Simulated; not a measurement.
# Cs2InAgCl6, PBE: a self-consistent calculation at fixed positions

Program: an electronic-structure code (development build), plane waves with its own PAW datasets. The cell is strained, with displaced atoms. It was generated, and needn't be a real material.

## Input

Lengths are in Å, energies in eV and positions fractional. Keys for the starting density, mixing and convergence are left out.

```yaml
crystal:
  lattice:
    - [-0.139033, 5.102077, 5.319183]
    - [5.094571, -0.108182, 5.288332]
    - [5.042443, 5.019098, -0.056054]
  atoms:
    - { symbol: Cs, position: [0.258404, 0.231737, 0.264164] }
    - { symbol: Cs, position: [0.741964, 0.751666, 0.758102] }
    - { symbol: In, position: [0.003263, 0.000438, 0.999206] }
    - { symbol: Ag, position: [0.511504, 0.486906, 0.503529] }
    - { symbol: Cl, position: [0.766676, 0.245527, 0.242325] }
    - { symbol: Cl, position: [0.234517, 0.75183, 0.241191] }
    - { symbol: Cl, position: [0.238485, 0.763301, 0.764525] }
    - { symbol: Cl, position: [0.770723, 0.24223, 0.7405] }
    - { symbol: Cl, position: [0.242437, 0.237937, 0.755358] }
    - { symbol: Cl, position: [0.747925, 0.77928, 0.236634] }
kpoints:
  mp_grid: { grid: [3, 3, 3], shift: [0.0, 0.0, 0.5] }
magnetization:
  spin_polarized: false
scf:
  occupations: { method: fermi_dirac }
  lower_state_search: "off"
hamiltonian:
  pseudopotentials: { kind: paw }
  xc: pbe
basis:
  ecutwfc: 420
```

## Result

- Free energy: -31020.4971 eV per cell, -3102.0497 eV per atom (its zero depends on the PAW datasets)
- Energy extrapolated to zero smearing: -31020.4970 eV per cell
- Valence electrons: 92
- k-points at the start of the run: 14
- Spin: not polarised

Electrons near each atom are the smooth valence density's integral over a sphere (radii in Å: Cs 1.40, In 1.40, Ag 1.40, Cl 1.28). The spheres may overlap, only waves up to 11 Å⁻¹ are summed, and the values aren't ionic charges.

| Atom | Electrons |
|---|---|
| Cs 1 | 6.69 |
| Cs 2 | 6.69 |
| In 3 | 11.48 |
| Ag 4 | 17.89 |
| Cl 5 | 6.25 |
| Cl 6 | 6.26 |
| Cl 7 | 6.26 |
| Cl 8 | 6.26 |
| Cl 9 | 6.24 |
| Cl 10 | 6.23 |

Long-wave Fourier components of the smooth valence density, as its integral over the cell times exp(-iG·r), in electrons:

| h k l | d, Å | Re | Im |
|---|---|---|---|
| 1 0 0 | 6.094 | -4.01 | 0.97 |
| 0 1 0 | 6.048 | -2.54 | -1.47 |
| 0 0 1 | 5.960 | -4.74 | 0.44 |
| 1 1 1 | 5.876 | -3.44 | 0.05 |
| 1 1 0 | 5.331 | 26.1 | -0.91 |
| 0 1 1 | 5.135 | 25.9 | 2.29 |
| 1 0 1 | 5.112 | 25.9 | -1.11 |
| 1 0 -1 | 3.730 | 22.5 | -1.12 |
| 0 1 -1 | 3.700 | 22.4 | 3.46 |
| 1 -1 0 | 3.692 | 22.3 | -1.86 |
| 2 1 1 | 3.680 | 22.5 | -3.11 |
| 1 2 1 | 3.668 | 22.5 | 3.09 |
| 1 1 2 | 3.557 | 21.9 | -1.34 |
| 2 1 0 | 3.213 | -3.88 | 0.40 |

This state isn't known to be the ground state.
